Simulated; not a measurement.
# InAu2Sm, a composed functional: a self-consistent calculation at fixed positions

Program: an electronic-structure code (development build), plane waves with its own PAW datasets. The cell is a known structure type with other elements put in, then strained and with its atoms displaced. It was generated, and needn't be a real material.

## Input

Lengths are in Å, energies in eV and positions fractional. Keys for the starting density, mixing and convergence are left out.

```yaml
crystal:
  lattice:
    - [0.044061, 3.601352, 3.677797]
    - [3.443167, 0.210977, 3.510881]
    - [3.445677, 3.436945, 0.208468]
  atoms:
    - { symbol: In, position: [0.513703, 0.453388, 0.529698] }
    - { symbol: Au, position: [0.229452, 0.261601, 0.249219] }
    - { symbol: Au, position: [0.745202, 0.704173, 0.771979] }
    - { symbol: Sm, position: [0.00968, 0.948739, 0.051677] }
kpoints:
  mp_grid: { grid: [5, 5, 5], shift: [0.0, 0.5, 0.5] }
magnetization:
  spin_polarized: false
scf:
  occupations: { method: fermi_dirac }
  lower_state_search: standard
hamiltonian:
  pseudopotentials: { kind: paw }
  xc: { exchange: r2scan, correlation: pbe }
basis:
  ecutwfc: 500
```

## Result

- Free energy: -40189.3426 eV per cell, -10047.3356 eV per atom (its zero depends on the PAW datasets)
- Energy extrapolated to zero smearing: -40189.2526 eV per cell
- Valence electrons: 67
- k-points at the start of the run: 63
- Spin: not polarised

Electrons near each atom are the smooth valence density's integral over a sphere (radii in Å: In 1.40, Au 1.40, Sm 1.40). The spheres may overlap, only waves up to 11 Å⁻¹ are summed, and the values aren't ionic charges.

| Atom | Electrons |
|---|---|
| In 1 | 11.52 |
| Au 2 | 18.02 |
| Au 3 | 18.01 |
| Sm 4 | 13.90 |

Long-wave Fourier components of the smooth valence density, as its integral over the cell times exp(-iG·r), in electrons:

| h k l | d, Å | Re | Im |
|---|---|---|---|
| 1 1 1 | 4.148 | 3.41 | -0.71 |
| 1 0 0 | 4.078 | 3.11 | 0.25 |
| 0 0 1 | 3.829 | 3.14 | -1.85 |
| 0 1 0 | 3.824 | -3.63 | 0.21 |
| 1 1 0 | 3.474 | -7.84 | -0.55 |
| 0 1 1 | 3.422 | -7.82 | -0.20 |
| 1 0 1 | 3.398 | -8.76 | -6.28 |
| 2 1 1 | 2.573 | 33.5 | 2.68 |
| 1 2 1 | 2.451 | 30.5 | 7.81 |
| 1 1 2 | 2.427 | 31.0 | -2.55 |
| 1 0 -1 | 2.425 | 31.1 | 5.10 |
| 1 -1 0 | 2.396 | 29.7 | -5.20 |
| 0 1 -1 | 2.308 | 26.9 | 9.38 |
| 2 2 1 | 2.163 | -2.38 | -0.97 |

This state isn't known to be the ground state.
